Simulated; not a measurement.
# N2Ta2Mn2, PBE: a self-consistent calculation at fixed positions

Program: an electronic-structure code (development build), plane waves with its own PAW datasets. The cell is a known structure type with other elements put in, at an estimated volume. It was generated, and needn't be a real material.

## Input

Lengths are in Å, energies in eV and positions fractional. Keys for the starting density, mixing and convergence are left out.

```yaml
crystal:
  lattice:
    - [3.119616, 0.0, 0.0]
    - [0.0, 3.119616, 0.0]
    - [0.0, 0.0, 7.592059]
  atoms:
    - { symbol: "N", position: [0.0, 0.5, 0.35] }
    - { symbol: "N", position: [0.5, 0.0, 0.65] }
    - { symbol: Ta, position: [0.0, 0.5, 0.669] }
    - { symbol: Ta, position: [0.5, 0.0, 0.331] }
    - { symbol: Mn, position: [0.0, 0.5, 0.088] }
    - { symbol: Mn, position: [0.5, 0.0, 0.912] }
kpoints:
  mp_grid: { grid: [6, 6, 3], shift: [0.5, 0.5, 0.0] }
magnetization:
  spin_polarized: false
scf:
  occupations: { method: cold, width: 0.2431 }
  lower_state_search: "off"
hamiltonian:
  pseudopotentials: { kind: paw }
  xc: pbe
basis:
  ecutwfc: 420
```

## Result

- Free energy: -28433.2572 eV per cell, -4738.8762 eV per atom (its zero depends on the PAW datasets)
- Energy extrapolated to zero smearing: -28433.2370 eV per cell
- Valence electrons: 66
- k-points at the start of the run: 12
- Spin: not polarised

Electrons near each atom are the smooth valence density's integral over a sphere (radii in Å: N 1.02, Ta 1.40, Mn 1.40). The spheres may overlap, only waves up to 11 Å⁻¹ are summed, and the values aren't ionic charges.

| Atom | Electrons |
|---|---|
| N 1 | 5.03 |
| N 2 | 5.03 |
| Ta 3 | 11.31 |
| Ta 4 | 11.31 |
| Mn 5 | 14.75 |
| Mn 6 | 14.75 |

Long-wave Fourier components of the smooth valence density, as its integral over the cell times exp(-iG·r), in electrons:

| h k l | d, Å | Re | Im |
|---|---|---|---|
| 0 0 1 | 7.592 | 7.31 | 0.00 |
| 0 0 2 | 3.796 | -0.52 | 0.00 |
| 0 1 1 | 2.885 | 0.00 | 5.02 |
| 0 1 -1 | 2.885 | 0.00 | -5.02 |
| 1 0 1 | 2.885 | 0.00 | -5.02 |
| 1 0 -1 | 2.885 | 0.00 | 5.02 |
| 0 0 3 | 2.531 | 14.2 | 0.00 |
| 0 1 2 | 2.410 | 0.00 | 18.8 |
| 0 1 -2 | 2.410 | 0.00 | -18.8 |
| 1 0 2 | 2.410 | 0.00 | -18.8 |
| 1 0 -2 | 2.410 | 0.00 | 18.8 |
| 1 1 0 | 2.206 | -29.4 | 0.00 |
| 1 -1 0 | 2.206 | -29.4 | 0.00 |
| 1 1 1 | 2.118 | -6.96 | 0.00 |

This state isn't known to be the ground state.
